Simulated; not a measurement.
# Mn2Ge2La, PBEsol: a self-consistent calculation at fixed positions

Program: an electronic-structure code (development build), plane waves with its own PAW datasets. The cell is a known structure type with other elements put in, at an estimated volume. It was generated, and needn't be a real material.

## Input

Lengths are in Å, energies in eV and positions fractional. Keys for the starting density, mixing and convergence are left out.

```yaml
crystal:
  lattice:
    - [0.0, 4.188631, 0.0]
    - [4.188631, 0.0, 0.0]
    - [2.094316, 2.094316, -5.447362]
  atoms:
    - { symbol: Mn, position: [0.75, 0.25, 0.5] }
    - { symbol: Mn, position: [0.25, 0.75, 0.5] }
    - { symbol: Ge, position: [0.381, 0.381, 0.238] }
    - { symbol: Ge, position: [0.619, 0.619, 0.762] }
    - { symbol: La, position: [0.0, 0.0, 0.0] }
kpoints:
  mp_grid: { grid: [5, 5, 4], shift: [0.5, 0.5, 0.5] }
magnetization:
  spin_polarized: false
scf:
  occupations: { method: fermi_dirac, width: 0.034 }
  lower_state_search: "off"
hamiltonian:
  pseudopotentials: { kind: paw }
  xc: pbesol
basis:
  ecutwfc: 420
```

## Result

- Free energy: -22406.7163 eV per cell, -4481.3433 eV per atom (its zero depends on the PAW datasets)
- Energy extrapolated to zero smearing: -22406.6938 eV per cell
- Valence electrons: 69
- k-points at the start of the run: 30
- Spin: not polarised

Electrons near each atom are the smooth valence density's integral over a sphere (radii in Å: Mn 1.40, Ge 1.40, La 1.40). The spheres may overlap, only waves up to 11 Å⁻¹ are summed, and the values aren't ionic charges.

| Atom | Electrons |
|---|---|
| Mn 1 | 14.47 |
| Mn 2 | 14.47 |
| Ge 3 | 13.18 |
| Ge 4 | 13.18 |
| La 5 | 8.18 |

Long-wave Fourier components of the smooth valence density, as its integral over the cell times exp(-iG·r), in electrons:

| h k l | d, Å | Re | Im |
|---|---|---|---|
| 0 0 1 | 5.447 | -17.0 | 0.00 |
| 0 1 1 | 3.910 | -10.4 | 0.00 |
| 1 0 1 | 3.910 | -10.4 | 0.00 |
| 0 1 0 | 3.910 | -10.4 | 0.00 |
| 1 0 0 | 3.910 | -10.4 | 0.00 |
| 1 -1 0 | 2.962 | 2.48 | 0.00 |
| 1 1 1 | 2.962 | 2.48 | 0.00 |
| 0 1 2 | 2.744 | 14.8 | 0.00 |
| 1 0 2 | 2.744 | 14.8 | 0.00 |
| 0 1 -1 | 2.744 | 14.8 | 0.00 |
| 1 0 -1 | 2.744 | 14.8 | 0.00 |
| 0 0 2 | 2.724 | 4.58 | 0.00 |
| 1 -1 1 | 2.602 | 23.1 | 0.00 |
| 1 -1 -1 | 2.602 | 23.1 | 0.00 |

This state isn't known to be the ground state.
